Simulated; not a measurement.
# Zn2Sb2Ca, a composed functional: a self-consistent calculation at fixed positions

Program: an electronic-structure code (development build), plane waves with its own PAW datasets. The cell is a known structure type with other elements put in, at an estimated volume. It was generated, and needn't be a real material.

## Input

Lengths are in Å, energies in eV and positions fractional. Keys for the starting density, mixing and convergence are left out.

```yaml
crystal:
  lattice:
    - [2.189446, 3.792231, 0.0]
    - [-2.189446, 3.792231, 0.0]
    - [0.0, 0.0, 7.413103]
  atoms:
    - { symbol: Zn, position: [0.3333, 0.3334, 0.6318] }
    - { symbol: Zn, position: [0.6667, 0.6666, 0.3682] }
    - { symbol: Sb, position: [0.3333, 0.3334, 0.2606] }
    - { symbol: Sb, position: [0.6667, 0.6666, 0.7394] }
    - { symbol: Ca, position: [0.0, 0.0, 0.0] }
kpoints:
  mp_grid: { grid: [3, 3, 2], shift: [0, 0, 0] }
magnetization:
  spin_polarized: false
scf:
  occupations: { method: cold, width: 0.0153 }
hamiltonian:
  pseudopotentials: { kind: paw }
  xc:
    exchange: pbe
    correlation: pbe
    exx: { coeff: 0.481, omega: 0.131 }
basis:
  ecutwfc: 420
```

## Result

The hybrid ran on the mesh above. Its free energy and density were then corrected to a 5×5×3 mesh, by adding the change that a PBE run showed between the two meshes.

- Free energy: -21445.2869 eV per cell, -4289.0574 eV per atom (its zero depends on the PAW datasets)
- Valence electrons: 64
- k-points at the start of the run: 8
- Spin: not polarised

Electrons near each atom are the smooth valence density's integral over a sphere (radii in Å: Zn 1.40, Sb 1.40, Ca 1.40). The spheres may overlap, only waves up to 11 Å⁻¹ are summed, and the values aren't ionic charges.

| Atom | Electrons |
|---|---|
| Zn 1 | 11.23 |
| Zn 2 | 11.23 |
| Sb 3 | 13.37 |
| Sb 4 | 13.37 |
| Ca 5 | 8.38 |

Long-wave Fourier components of the smooth valence density, as its integral over the cell times exp(-iG·r), in electrons:

| h k l | d, Å | Re | Im |
|---|---|---|---|
| 0 0 1 | 7.413 | -8.14 | 0.00 |
| 0 1 0 | 3.792 | -13.5 | 0.00 |
| 1 1 0 | 3.792 | -13.5 | 0.00 |
| 1 0 0 | 3.792 | -13.5 | 0.00 |
| 0 0 2 | 3.707 | -15.9 | 0.00 |
| 0 1 1 | 3.376 | 7.20 | 0.00 |
| 0 1 -1 | 3.376 | 18.3 | 0.00 |
| 1 1 1 | 3.376 | 18.3 | 0.00 |
| 1 1 -1 | 3.376 | 7.19 | 0.00 |
| 1 0 1 | 3.376 | 7.19 | 0.00 |
| 1 0 -1 | 3.376 | 18.3 | 0.00 |
| 0 1 2 | 2.651 | 1.82 | 0.00 |
| 0 1 -2 | 2.651 | 25.3 | 0.00 |
| 1 1 2 | 2.651 | 25.3 | 0.00 |

This state isn't known to be the ground state.
